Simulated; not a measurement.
# Sb2P2N10, r2SCAN: a self-consistent calculation at fixed positions

Program: an electronic-structure code (development build), plane waves with its own PAW datasets. The cell is a known structure type with other elements put in, at an estimated volume. It was generated, and needn't be a real material.

## Input

Lengths are in Å, energies in eV and positions fractional. Keys for the starting density, mixing and convergence are left out.

```yaml
crystal:
  lattice:
    - [3.468699, 4.103086, 0.0]
    - [3.468699, -4.103086, 0.0]
    - [3.144058, 0.0, -6.474918]
  atoms:
    - { symbol: Sb, position: [0.0, 0.0, 0.0] }
    - { symbol: Sb, position: [0.0, 0.0, 0.5] }
    - { symbol: P, position: [0.3348, 0.6652, 0.75] }
    - { symbol: P, position: [0.6652, 0.3348, 0.25] }
    - { symbol: "N", position: [0.8635, 0.3133, 0.3746] }
    - { symbol: "N", position: [0.6867, 0.1365, 0.1254] }
    - { symbol: "N", position: [0.1365, 0.6867, 0.6254] }
    - { symbol: "N", position: [0.3133, 0.8635, 0.8746] }
    - { symbol: "N", position: [0.6288, 0.7408, 0.5988] }
    - { symbol: "N", position: [0.2592, 0.3712, 0.9012] }
    - { symbol: "N", position: [0.3712, 0.2592, 0.4012] }
    - { symbol: "N", position: [0.7408, 0.6288, 0.0988] }
    - { symbol: "N", position: [0.9105, 0.0895, 0.75] }
    - { symbol: "N", position: [0.0895, 0.9105, 0.25] }
kpoints:
  mp_grid: { grid: [4, 4, 3], shift: [0.5, 0.5, 0.5] }
magnetization:
  spin_polarized: false
scf:
  occupations: { method: fermi_dirac }
  lower_state_search: "off"
hamiltonian:
  pseudopotentials: { kind: paw }
  xc: r2scan
basis:
  ecutwfc: 500
```

## Result

- Free energy: -18343.2046 eV per cell, -1310.2289 eV per atom (its zero depends on the PAW datasets)
- Energy extrapolated to zero smearing: -18342.9777 eV per cell
- Valence electrons: 90
- k-points at the start of the run: 16
- Spin: not polarised

Electrons near each atom are the smooth valence density's integral over a sphere (radii in Å: Sb 1.40, P 1.39, N 1.02). The spheres may overlap, only waves up to 11 Å⁻¹ are summed, and the values aren't ionic charges.

| Atom | Electrons |
|---|---|
| Sb 1 | 14.03 |
| Sb 2 | 14.03 |
| P 3 | 8.75 |
| P 4 | 8.75 |
| N 5 | 5.00 |
| N 6 | 5.00 |
| N 7 | 5.00 |
| N 8 | 5.00 |
| N 9 | 5.03 |
| N 10 | 5.03 |
| N 11 | 5.03 |
| N 12 | 5.03 |
| N 13 | 4.83 |
| N 14 | 4.83 |

Long-wave Fourier components of the smooth valence density, as its integral over the cell times exp(-iG·r), in electrons:

| h k l | d, Å | Re | Im |
|---|---|---|---|
| 0 1 0 | 4.967 | 23.3 | 0.00 |
| 1 0 0 | 4.967 | 23.3 | 0.00 |
| 0 1 1 | 4.836 | -10.4 | 0.00 |
| 1 0 1 | 4.836 | 10.4 | 0.00 |
| 1 -1 0 | 4.103 | 19.2 | 0.00 |
| 1 -1 -1 | 3.466 | 12.7 | 0.00 |
| 1 -1 1 | 3.466 | -12.7 | 0.00 |
| 0 1 -1 | 3.410 | 11.2 | 0.00 |
| 1 0 -1 | 3.410 | -11.2 | 0.00 |
| 0 1 2 | 3.284 | 25.7 | 0.00 |
| 1 0 2 | 3.284 | 25.7 | 0.00 |
| 0 0 2 | 3.237 | 12.1 | 0.00 |
| 1 1 0 | 3.120 | 25.1 | 0.00 |
| 1 1 2 | 2.993 | 7.00 | 0.00 |

This state isn't known to be the ground state.
